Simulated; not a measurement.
# B5W2, r2SCAN: a self-consistent calculation at fixed positions

Program: an electronic-structure code (development build), plane waves with its own PAW datasets. The cell matches entry 1511558 of the Crystallography Open Database, at 1.038 times its volume per atom.

## Input

Lengths are in Å, energies in eV and positions fractional. Keys for the starting density, mixing and convergence are left out.

```yaml
crystal:
  lattice:
    - [1.52416977, 0.87997898, 7.06318797]
    - [-1.52416977, 0.87997898, 7.06318797]
    - [0.0, -1.75995797, 7.06318797]
  atoms:
    - { symbol: B, position: [0.186, 0.186, 0.186] }
    - { symbol: B, position: [0.814, 0.814, 0.814] }
    - { symbol: B, position: [0.333, 0.333, 0.333] }
    - { symbol: B, position: [0.667, 0.667, 0.667] }
    - { symbol: B, position: [0.5, 0.5, 0.5] }
    - { symbol: W, position: [0.075, 0.075, 0.075] }
    - { symbol: W, position: [0.925, 0.925, 0.925] }
kpoints:
  mp_grid: { grid: [7, 7, 7], shift: [0.0, 0.0, 0.0] }
magnetization:
  spin_polarized: false
scf:
  occupations: { method: fermi_dirac }
  lower_state_search: "off"
hamiltonian:
  pseudopotentials: { kind: paw }
  xc: r2scan
basis:
  ecutwfc: 500
```

## Result

- Free energy: -21575.3094 eV per cell, -3082.1871 eV per atom (its zero depends on the PAW datasets)
- Energy extrapolated to zero smearing: -21575.2823 eV per cell
- Valence electrons: 43
- k-points at the start of the run: 44
- Spin: not polarised

Electrons near each atom are the smooth valence density's integral over a sphere (radii in Å: B 1.15, W 1.40). The spheres may overlap, only waves up to 11 Å⁻¹ are summed, and the values aren't ionic charges.

| Atom | Electrons |
|---|---|
| B 1 | 3.67 |
| B 2 | 3.67 |
| B 3 | 3.60 |
| B 4 | 3.60 |
| B 5 | 3.62 |
| W 6 | 12.93 |
| W 7 | 12.93 |

Long-wave Fourier components of the smooth valence density, as its integral over the cell times exp(-iG·r), in electrons:

| h k l | d, Å | Re | Im |
|---|---|---|---|
| 1 1 1 | 7.063 | 1.63 | 0.00 |
| 2 2 2 | 3.532 | -8.87 | 0.00 |
| 0 0 1 | 2.620 | 9.72 | 0.00 |
| 0 1 0 | 2.620 | 9.72 | 0.00 |
| 1 0 0 | 2.620 | 9.72 | 0.00 |
| 0 1 1 | 2.562 | 5.52 | 0.00 |
| 1 0 1 | 2.562 | 5.52 | 0.00 |
| 1 1 0 | 2.562 | 5.52 | 0.00 |
| 1 1 2 | 2.363 | -3.36 | 0.00 |
| 1 2 1 | 2.363 | -3.36 | 0.00 |
| 2 1 1 | 2.363 | -3.36 | 0.00 |
| 3 3 3 | 2.354 | -4.68 | 0.00 |
| 1 2 2 | 2.241 | -7.03 | 0.00 |
| 2 1 2 | 2.241 | -7.03 | 0.00 |

This state isn't known to be the ground state.
